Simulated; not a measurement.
# Br8Na2Ti3, PBE: a self-consistent calculation at fixed positions

Program: an electronic-structure code (development build), plane waves with its own PAW datasets. The cell is a known structure type with other elements put in, then strained and with its atoms displaced. It was generated, and needn't be a real material.

## Input

Lengths are in Å, energies in eV and positions fractional. Keys for the starting density, mixing and convergence are left out.

```yaml
crystal:
  lattice:
    - [3.761742, 6.592503, 0.027627]
    - [-3.985313, 6.721582, 0.039109]
    - [0.06437, -4.403954, 6.805811]
  atoms:
    - { symbol: Br, position: [0.108255, 0.607321, 0.81231] }
    - { symbol: Br, position: [0.145118, 0.106111, 0.809455] }
    - { symbol: Br, position: [0.588862, 0.105317, 0.779689] }
    - { symbol: Br, position: [0.902366, 0.415914, 0.204193] }
    - { symbol: Br, position: [0.422895, 0.910866, 0.211908] }
    - { symbol: Br, position: [0.884936, 0.895682, 0.218714] }
    - { symbol: Na, position: [0.138305, 0.175214, 0.481618] }
    - { symbol: Na, position: [0.83543, 0.842581, 0.534588] }
    - { symbol: Br, position: [0.396947, 0.415905, 0.200306] }
    - { symbol: Br, position: [0.599789, 0.611511, 0.777854] }
    - { symbol: Ti, position: [0.512989, 0.521524, 0.003677] }
    - { symbol: Ti, position: [0.011536, 0.479329, 0.978013] }
    - { symbol: Ti, position: [0.537502, 0.984648, 0.007116] }
kpoints:
  mp_grid: { grid: [3, 3, 3], shift: [0.0, 0.5, 0.5] }
magnetization:
  spin_polarized: false
scf:
  occupations: { method: fermi_dirac }
  lower_state_search: "off"
hamiltonian:
  pseudopotentials: { kind: paw }
  xc: pbe
basis:
  ecutwfc: 420
```

## Result

- Free energy: -32750.7922 eV per cell, -2519.2917 eV per atom (its zero depends on the PAW datasets)
- Energy extrapolated to zero smearing: -32750.5618 eV per cell
- Valence electrons: 110
- k-points at the start of the run: 14
- Spin: not polarised

Electrons near each atom are the smooth valence density's integral over a sphere (radii in Å: Br 1.40, Na 1.40, Ti 1.40). The spheres may overlap, only waves up to 11 Å⁻¹ are summed, and the values aren't ionic charges.

| Atom | Electrons |
|---|---|
| Br 1 | 6.20 |
| Br 2 | 6.23 |
| Br 3 | 6.15 |
| Br 4 | 6.18 |
| Br 5 | 6.18 |
| Br 6 | 6.23 |
| Na 7 | 8.20 |
| Na 8 | 8.23 |
| Br 9 | 6.16 |
| Br 10 | 6.17 |
| Ti 11 | 10.81 |
| Ti 12 | 10.92 |
| Ti 13 | 11.00 |

Long-wave Fourier components of the smooth valence density, as its integral over the cell times exp(-iG·r), in electrons:

| h k l | d, Å | Re | Im |
|---|---|---|---|
| 0 0 1 | 6.828 | 28.3 | 1.32 |
| 0 1 0 | 6.462 | -2.50 | 1.59 |
| 1 1 -1 | 6.310 | -3.66 | 0.49 |
| 1 0 0 | 6.285 | -2.98 | 2.54 |
| 0 1 -1 | 5.641 | -17.2 | 1.97 |
| 1 1 0 | 5.605 | -20.4 | -1.10 |
| 1 0 -1 | 5.540 | -18.2 | -1.00 |
| 0 1 1 | 4.104 | -17.8 | 0.69 |
| 1 0 1 | 4.051 | -16.4 | 1.16 |
| 1 1 -2 | 4.039 | -16.2 | -0.48 |
| 1 2 -1 | 3.906 | 6.40 | 1.46 |
| 1 -1 0 | 3.872 | 6.17 | 6.73 |
| 2 1 -1 | 3.795 | 6.55 | 3.40 |
| 1 1 1 | 3.504 | -4.43 | -2.02 |

This state isn't known to be the ground state.
